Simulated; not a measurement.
# K2Ru2Hf2S6, PBE: a self-consistent calculation at fixed positions

Program: an electronic-structure code (development build), plane waves with its own PAW datasets. The cell is a known structure type with other elements put in, at an estimated volume. It was generated, and needn't be a real material.

## Input

Lengths are in Å, energies in eV and positions fractional. Keys for the starting density, mixing and convergence are left out.

```yaml
crystal:
  lattice:
    - [3.712571, 0.0, 0.0]
    - [1.856285, -6.997152, 0.0]
    - [0.0, 0.0, -9.754362]
  atoms:
    - { symbol: K, position: [0.7447, 0.5106, 0.75] }
    - { symbol: K, position: [0.2553, 0.4894, 0.25] }
    - { symbol: Ru, position: [0.4613, 0.0774, 0.75] }
    - { symbol: Ru, position: [0.5387, 0.9226, 0.25] }
    - { symbol: Hf, position: [0.0, 0.0, 0.0] }
    - { symbol: Hf, position: [0.0, 0.0, 0.5] }
    - { symbol: S, position: [0.063, 0.874, 0.75] }
    - { symbol: S, position: [0.937, 0.126, 0.25] }
    - { symbol: S, position: [0.378, 0.244, 0.9515] }
    - { symbol: S, position: [0.622, 0.756, 0.4515] }
    - { symbol: S, position: [0.622, 0.756, 0.0485] }
    - { symbol: S, position: [0.378, 0.244, 0.5485] }
kpoints:
  mp_grid: { grid: [5, 3, 2], shift: [0.0, 0.0, 0.0] }
magnetization:
  spin_polarized: false
scf:
  occupations: { method: methfessel_paxton, width: 0.0201 }
  lower_state_search: "off"
hamiltonian:
  pseudopotentials: { kind: paw }
  xc: pbe
basis:
  ecutwfc: 420
```

## Result

- Free energy: -51700.6386 eV per cell, -4308.3866 eV per atom (its zero depends on the PAW datasets)
- Energy extrapolated to zero smearing: -51700.6386 eV per cell
- Valence electrons: 138
- k-points at the start of the run: 16
- Spin: not polarised

Electrons near each atom are the smooth valence density's integral over a sphere (radii in Å: K 1.40, Ru 1.40, Hf 1.40, S 1.32). The spheres may overlap, only waves up to 11 Å⁻¹ are summed, and the values aren't ionic charges.

| Atom | Electrons |
|---|---|
| K 1 | 7.85 |
| K 2 | 7.85 |
| Ru 3 | 15.44 |
| Ru 4 | 15.44 |
| Hf 5 | 24.05 |
| Hf 6 | 24.05 |
| S 7 | 5.60 |
| S 8 | 5.60 |
| S 9 | 5.53 |
| S 10 | 5.53 |
| S 11 | 5.53 |
| S 12 | 5.53 |

Long-wave Fourier components of the smooth valence density, as its integral over the cell times exp(-iG·r), in electrons:

| h k l | d, Å | Re | Im |
|---|---|---|---|
| 0 1 0 | 6.997 | 65.4 | 0.00 |
| 0 1 1 | 5.686 | 10.8 | 0.00 |
| 0 1 -1 | 5.686 | -10.8 | 0.00 |
| 0 0 2 | 4.877 | 9.60 | 0.00 |
| 0 1 2 | 4.001 | 27.0 | 0.00 |
| 0 1 -2 | 4.001 | 27.0 | 0.00 |
| 1 1 0 | 3.588 | 13.0 | 0.00 |
| 1 0 0 | 3.588 | 13.0 | 0.00 |
| 0 2 0 | 3.499 | 48.1 | 0.00 |
| 1 1 1 | 3.368 | 0.94 | 0.00 |
| 1 1 -1 | 3.368 | -0.94 | 0.00 |
| 1 0 1 | 3.368 | -0.94 | 0.00 |
| 1 0 -1 | 3.368 | 0.94 | 0.00 |
| 0 2 1 | 3.293 | 12.8 | 0.00 |

This state isn't known to be the ground state.
